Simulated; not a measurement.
# Ge2La6, PBEsol with spin-orbit coupling: a self-consistent calculation at fixed positions

Program: an electronic-structure code (development build), plane waves with its own PAW datasets. The cell is a known structure type with other elements put in, then strained and with its atoms displaced. It was generated, and needn't be a real material.

## Input

Lengths are in Å, energies in eV and positions fractional. Keys for the starting density, mixing and convergence are left out.

```yaml
crystal:
  lattice:
    - [6.378319, -0.095867, -0.04314]
    - [-0.095867, 6.521672, -0.02462]
    - [-0.04314, -0.02462, 6.701238]
  atoms:
    - { symbol: Ge, position: [0.002947, 0.980073, 0.992813] }
    - { symbol: Ge, position: [0.510502, 0.535114, 0.498412] }
    - { symbol: La, position: [0.265509, 0.968616, 0.47078] }
    - { symbol: La, position: [0.520548, 0.74465, 0.999104] }
    - { symbol: La, position: [0.764093, 0.98864, 0.502224] }
    - { symbol: La, position: [0.514204, 0.232005, 0.018206] }
    - { symbol: La, position: [0.990165, 0.510479, 0.731109] }
    - { symbol: La, position: [0.000665, 0.507767, 0.253804] }
kpoints:
  mp_grid: { grid: [3, 3, 3], shift: [0.5, 0.5, 0.0] }
magnetization:
  noncollinear: true
  spin_orbit: true
scf:
  occupations: { method: methfessel_paxton, width: 0.207 }
hamiltonian:
  pseudopotentials: { kind: paw_fr }
  xc: pbesol
basis:
  ecutwfc: 420
```

## Result

- Free energy: -45507.2373 eV per cell, -5688.4047 eV per atom (its zero depends on the PAW datasets)
- Energy extrapolated to zero smearing: -45507.2325 eV per cell
- Valence electrons: 94
- k-points at the start of the run: 14
- Spin: spinor wavefunctions, with every site's spin moment under 0.01 μB

Electrons near each atom are the smooth valence density's integral over a sphere (radii in Å: Ge 1.40, La 1.40). The spheres may overlap, only waves up to 11 Å⁻¹ are summed, and the values aren't ionic charges.

| Atom | Electrons |
|---|---|
| Ge 1 | 12.64 |
| Ge 2 | 12.67 |
| La 3 | 8.27 |
| La 4 | 8.26 |
| La 5 | 8.28 |
| La 6 | 8.23 |
| La 7 | 8.22 |
| La 8 | 8.24 |

Long-wave Fourier components of the smooth valence density, as the integral over the cell of the density times exp(-iG·r), in electrons:

| h k l | d, Å | Re | Im |
|---|---|---|---|
| 0 0 1 | 6.701 | -1.19 | -2.05 |
| 0 1 0 | 6.519 | 0.78 | 7.82 |
| 1 0 0 | 6.376 | 0.01 | 2.99 |
| 0 1 -1 | 4.691 | 11.9 | -2.42 |
| 0 1 1 | 4.655 | 10.5 | -3.50 |
| 1 0 -1 | 4.650 | 10.6 | -1.12 |
| 1 -1 0 | 4.628 | 8.47 | -0.82 |
| 1 0 1 | 4.588 | 7.29 | 1.81 |
| 1 1 0 | 4.492 | 9.38 | -1.62 |
| 1 -1 -1 | 3.815 | 2.48 | -4.27 |
| 1 -1 1 | 3.800 | 0.15 | -2.37 |
| 1 1 -1 | 3.757 | 0.10 | 3.68 |
| 1 1 1 | 3.706 | -0.35 | 4.32 |
| 0 0 2 | 3.350 | 30.2 | 0.84 |

This state isn't known to be the ground state.
